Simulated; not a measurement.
# Bi2P2O8, PBE: a self-consistent calculation at fixed positions

Program: an electronic-structure code (development build), plane waves with its own PAW datasets. The cell is strained, with displaced atoms. It was generated, and needn't be a real material.

## Input

Lengths are in Å, energies in eV and positions fractional. Keys for the starting density, mixing and convergence are left out.

```yaml
crystal:
  lattice:
    - [4.80479, -0.052107, 0.03834]
    - [-0.075384, 7.052346, -0.010678]
    - [-0.472103, -0.001562, 4.719172]
  atoms:
    - { symbol: Bi, position: [0.154739, 0.019479, 0.180031] }
    - { symbol: Bi, position: [0.853353, 0.496362, 0.815477] }
    - { symbol: P, position: [0.312577, 0.500089, 0.33722] }
    - { symbol: P, position: [0.698763, 0.006913, 0.691867] }
    - { symbol: O, position: [0.217649, 0.328368, 0.125971] }
    - { symbol: O, position: [0.762085, 0.824903, 0.86218] }
    - { symbol: O, position: [0.125415, 0.672722, 0.246954] }
    - { symbol: O, position: [0.892809, 0.174087, 0.705147] }
    - { symbol: O, position: [0.607509, 0.548535, 0.266688] }
    - { symbol: O, position: [0.395758, 0.056023, 0.715967] }
    - { symbol: O, position: [0.286918, 0.427388, 0.657721] }
    - { symbol: O, position: [0.693315, 0.94984, 0.351844] }
kpoints:
  mp_grid: { grid: [4, 3, 4], shift: [0.0, 0.0, 0.5] }
magnetization:
  spin_polarized: false
scf:
  occupations: { method: fermi_dirac }
  lower_state_search: "off"
hamiltonian:
  pseudopotentials: { kind: paw }
  xc: pbe
basis:
  ecutwfc: 420
```

## Result

- Free energy: -30844.1748 eV per cell, -2570.3479 eV per atom (its zero depends on the PAW datasets)
- Energy extrapolated to zero smearing: -30844.1748 eV per cell
- Valence electrons: 88
- k-points at the start of the run: 24
- Spin: not polarised

Electrons near each atom are the smooth valence density's integral over a sphere (radii in Å: Bi 1.40, P 1.39, O 0.95). The spheres may overlap, only waves up to 11 Å⁻¹ are summed, and the values aren't ionic charges.

| Atom | Electrons |
|---|---|
| Bi 1 | 12.45 |
| Bi 2 | 12.44 |
| P 3 | 9.11 |
| P 4 | 9.71 |
| O 5 | 5.86 |
| O 6 | 5.87 |
| O 7 | 5.83 |
| O 8 | 5.94 |
| O 9 | 5.86 |
| O 10 | 5.88 |
| O 11 | 5.77 |
| O 12 | 5.74 |

Long-wave Fourier components of the smooth valence density, as its integral over the cell times exp(-iG·r), in electrons:

| h k l | d, Å | Re | Im |
|---|---|---|---|
| 0 1 0 | 7.051 | 0.03 | -2.93 |
| 1 0 0 | 4.784 | 8.52 | -0.68 |
| 0 0 1 | 4.723 | 4.36 | 0.43 |
| 1 -1 0 | 3.999 | 8.41 | 1.20 |
| 0 1 -1 | 3.929 | -9.19 | 4.50 |
| 1 1 0 | 3.919 | -10.6 | -1.87 |
| 0 1 1 | 3.919 | 6.77 | -2.30 |
| 1 0 -1 | 3.526 | 24.4 | -1.70 |
| 0 2 0 | 3.526 | 25.4 | -1.18 |
| 1 0 1 | 3.217 | -7.87 | -0.38 |
| 1 -1 -1 | 3.172 | 6.09 | 2.20 |
| 1 1 -1 | 3.136 | -5.66 | 3.38 |
| 1 -1 1 | 2.945 | 2.22 | -17.5 |
| 1 1 1 | 2.909 | -2.82 | -17.9 |

This state isn't known to be the ground state.
